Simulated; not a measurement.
# Co4La2, PBE: a self-consistent calculation at fixed positions

Program: an electronic-structure code (development build), plane waves with its own PAW datasets. The cell is a known structure type with other elements put in, then strained and with its atoms displaced. It was generated, and needn't be a real material.

## Input

Lengths are in Å, energies in eV and positions fractional. Keys for the starting density, mixing and convergence are left out.

```yaml
crystal:
  lattice:
    - [-0.057874, 3.781108, 3.792889]
    - [3.770612, 0.010452, 3.724562]
    - [3.933098, 3.875268, -0.152034]
  atoms:
    - { symbol: Co, position: [0.629936, 0.607988, 0.624895] }
    - { symbol: Co, position: [0.139615, 0.626442, 0.619639] }
    - { symbol: Co, position: [0.59806, 0.647985, 0.122824] }
    - { symbol: Co, position: [0.600729, 0.162025, 0.593382] }
    - { symbol: La, position: [0.991072, 0.999591, 0.990811] }
    - { symbol: La, position: [0.2719, 0.208037, 0.244065] }
kpoints:
  mp_grid: { grid: [4, 4, 4], shift: [0.5, 0.0, 0.5] }
magnetization:
  spin_polarized: false
scf:
  occupations: { method: fermi_dirac }
  lower_state_search: "off"
hamiltonian:
  pseudopotentials: { kind: paw }
  xc: pbe
basis:
  ecutwfc: 420
```

## Result

- Free energy: -33004.0405 eV per cell, -5500.6734 eV per atom (its zero depends on the PAW datasets)
- Energy extrapolated to zero smearing: -33003.8682 eV per cell
- Valence electrons: 90
- k-points at the start of the run: 32
- Spin: not polarised

Electrons near each atom are the smooth valence density's integral over a sphere (radii in Å: Co 1.39, La 1.40). The spheres may overlap, only waves up to 11 Å⁻¹ are summed, and the values aren't ionic charges.

| Atom | Electrons |
|---|---|
| Co 1 | 16.45 |
| Co 2 | 16.47 |
| Co 3 | 16.47 |
| Co 4 | 16.47 |
| La 5 | 8.35 |
| La 6 | 8.36 |

Long-wave Fourier components of the smooth valence density, as its integral over the cell times exp(-iG·r), in electrons:

| h k l | d, Å | Re | Im |
|---|---|---|---|
| 0 0 1 | 4.597 | -15.9 | 12.0 |
| 1 0 0 | 4.450 | -18.8 | 10.4 |
| 1 1 1 | 4.362 | -15.1 | -13.5 |
| 0 1 0 | 4.348 | -14.4 | 12.6 |
| 0 1 1 | 3.875 | 4.43 | -1.42 |
| 1 1 0 | 3.829 | 3.98 | -0.47 |
| 1 0 1 | 3.821 | 2.64 | 1.84 |
| 1 0 -1 | 2.804 | 7.15 | -1.93 |
| 1 1 2 | 2.757 | 6.07 | 3.07 |
| 0 1 -1 | 2.733 | 7.73 | 8.25 |
| 1 -1 0 | 2.686 | 6.35 | -2.53 |
| 2 1 1 | 2.677 | 5.77 | 7.58 |
| 1 2 1 | 2.650 | 6.09 | -1.29 |
| 0 1 2 | 2.391 | 18.1 | 17.3 |

This state isn't known to be the ground state.
